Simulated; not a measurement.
# Ru2TbSb2, r2SCAN: a self-consistent calculation at fixed positions

Program: an electronic-structure code (development build), plane waves with its own PAW datasets. The cell is a known structure type with other elements put in, at an estimated volume. It was generated, and needn't be a real material.

## Input

Lengths are in Å, energies in eV and positions fractional. Keys for the starting density, mixing and convergence are left out.

```yaml
crystal:
  lattice:
    - [0.0, 4.51974384, 0.0]
    - [4.51974384, 0.0, 0.0]
    - [2.25987192, 2.25987192, -5.21172015]
  atoms:
    - { symbol: Ru, position: [0.75, 0.25, 0.5], spin: 2.0 }
    - { symbol: Ru, position: [0.25, 0.75, 0.5], spin: 2.0 }
    - { symbol: Tb, position: [0.0, 0.0, 0.0], spin: 6.0 }
    - { symbol: Sb, position: [0.371, 0.371, 0.258] }
    - { symbol: Sb, position: [0.629, 0.629, 0.742] }
kpoints:
  mp_grid: { grid: [4, 4, 4], shift: [0.0, 0.0, 0.5] }
magnetization:
  spin_polarized: true
  magnetic_field: -168.47
scf:
  occupations: { method: fermi_dirac }
hamiltonian:
  pseudopotentials: { kind: paw }
  xc: r2scan
basis:
  ecutwfc: 500
```

## Result

- Free energy: -34738.9017 eV per cell, -6947.7803 eV per atom (its zero depends on the PAW datasets)
- Energy extrapolated to zero smearing: -34738.8517 eV per cell
- Valence electrons: 81
- k-points at the start of the run: 32 (the crystal's symmetry wasn't imposed)
- Spin: collinear
- Total spin moment of the cell: about -5.9 μB

Electrons near each atom are the smooth valence density's integral over a sphere (radii in Å: Ru 1.40, Tb 1.40, Sb 1.40). The spheres may overlap, only waves up to 11 Å⁻¹ are summed, and the values aren't ionic charges. The spin moments are the program's own, from other spheres that don't overlap.

| Atom | Electrons | Spin moment, μB |
|---|---|---|
| Ru 1 | 15.26 | 0.00 |
| Ru 2 | 15.26 | 0.00 |
| Tb 3 | 16.58 | -5.90 |
| Sb 4 | 13.46 | 0.01 |
| Sb 5 | 13.46 | 0.01 |

Long-wave Fourier components of the smooth valence density, as its integral over the cell times exp(-iG·r), in electrons:

| h k l | d, Å | Re | Im |
|---|---|---|---|
| 0 0 1 | 5.212 | -12.6 | 0.00 |
| 0 1 0 | 4.147 | -1.15 | 0.00 |
| 0 1 1 | 4.147 | -1.15 | 0.00 |
| 1 0 0 | 4.147 | -1.15 | 0.00 |
| 1 0 1 | 4.147 | -1.15 | 0.00 |
| 1 1 1 | 3.196 | 10.1 | 0.00 |
| 1 -1 0 | 3.196 | 10.1 | 0.00 |
| 0 1 2 | 2.755 | 23.2 | 0.00 |
| 0 1 -1 | 2.755 | 23.2 | 0.00 |
| 1 0 2 | 2.755 | 23.2 | 0.00 |
| 1 0 -1 | 2.755 | 23.2 | 0.00 |
| 1 1 0 | 2.724 | 27.4 | 0.00 |
| 1 1 2 | 2.724 | 27.4 | 0.00 |
| 1 -1 1 | 2.724 | 27.4 | 0.00 |

This state isn't known to be the ground state. An open f shell has many self-consistent states, and a run often ends in a higher one.
